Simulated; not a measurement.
# TlAlF4, PBEsol: a self-consistent calculation at fixed positions

Program: an electronic-structure code (development build), plane waves with its own PAW datasets. The cell is a known structure type with other elements put in, at an estimated volume, with no exact symmetry. It was generated, and needn't be a real material.

## Input

Lengths are in Å, energies in eV and positions fractional. Keys for the starting density, mixing and convergence are left out.

```yaml
crystal:
  lattice:
    - [3.5070691, -0.00440928, 0.00711385]
    - [-0.00440928, 3.52354121, 0.01846982]
    - [0.0125532, 0.03259078, 6.24010737]
  atoms:
    - { symbol: Tl, position: [0.004961, 0.939999, 0.941064] }
    - { symbol: Al, position: [0.54587, 0.504986, 0.52124] }
    - { symbol: F, position: [0.475004, 0.034408, 0.52198] }
    - { symbol: F, position: [0.955064, 0.513568, 0.511376] }
    - { symbol: F, position: [0.461597, 0.499825, 0.201227] }
    - { symbol: F, position: [0.448691, 0.499129, 0.772182] }
kpoints:
  mp_grid: { grid: [5, 5, 3], shift: [0.0, 0.0, 0.0] }
magnetization:
  spin_polarized: false
scf:
  occupations: { method: fermi_dirac }
  lower_state_search: "off"
hamiltonian:
  pseudopotentials: { kind: paw }
  xc: pbesol
basis:
  ecutwfc: 420
```

## Result

- Free energy: -15025.8549 eV per cell, -2504.3092 eV per atom (its zero depends on the PAW datasets)
- Energy extrapolated to zero smearing: -15025.8549 eV per cell
- Valence electrons: 44
- k-points at the start of the run: 38
- Spin: not polarised

Electrons near each atom are the smooth valence density's integral over a sphere (radii in Å: Tl 1.40, Al 1.40, F 0.96). The spheres may overlap, only waves up to 11 Å⁻¹ are summed, and the values aren't ionic charges.

| Atom | Electrons |
|---|---|
| Tl 1 | 11.16 |
| Al 2 | 7.15 |
| F 3 | 6.85 |
| F 4 | 6.92 |
| F 5 | 6.67 |
| F 6 | 6.84 |

Long-wave Fourier components of the smooth valence density, as its integral over the cell times exp(-iG·r), in electrons:

| h k l | d, Å | Re | Im |
|---|---|---|---|
| 0 0 1 | 6.240 | -1.95 | 5.76 |
| 0 1 0 | 3.523 | -5.22 | 2.11 |
| 1 0 0 | 3.507 | -4.20 | -2.51 |
| 0 0 2 | 3.120 | 6.68 | 0.66 |
| 0 1 1 | 3.082 | 3.55 | 5.63 |
| 1 0 1 | 3.063 | 5.27 | 0.37 |
| 0 1 -1 | 3.054 | 5.07 | 0.63 |
| 1 0 -1 | 3.052 | 4.21 | -3.75 |
| 1 -1 0 | 2.489 | 5.47 | -3.17 |
| 1 1 0 | 2.482 | 4.97 | 3.83 |
| 0 1 2 | 2.348 | 10.0 | 4.90 |
| 1 0 2 | 2.336 | 11.5 | 8.41 |
| 1 0 -2 | 2.326 | 11.7 | -2.53 |
| 0 1 -2 | 2.324 | 12.8 | -3.27 |

This state isn't known to be the ground state.
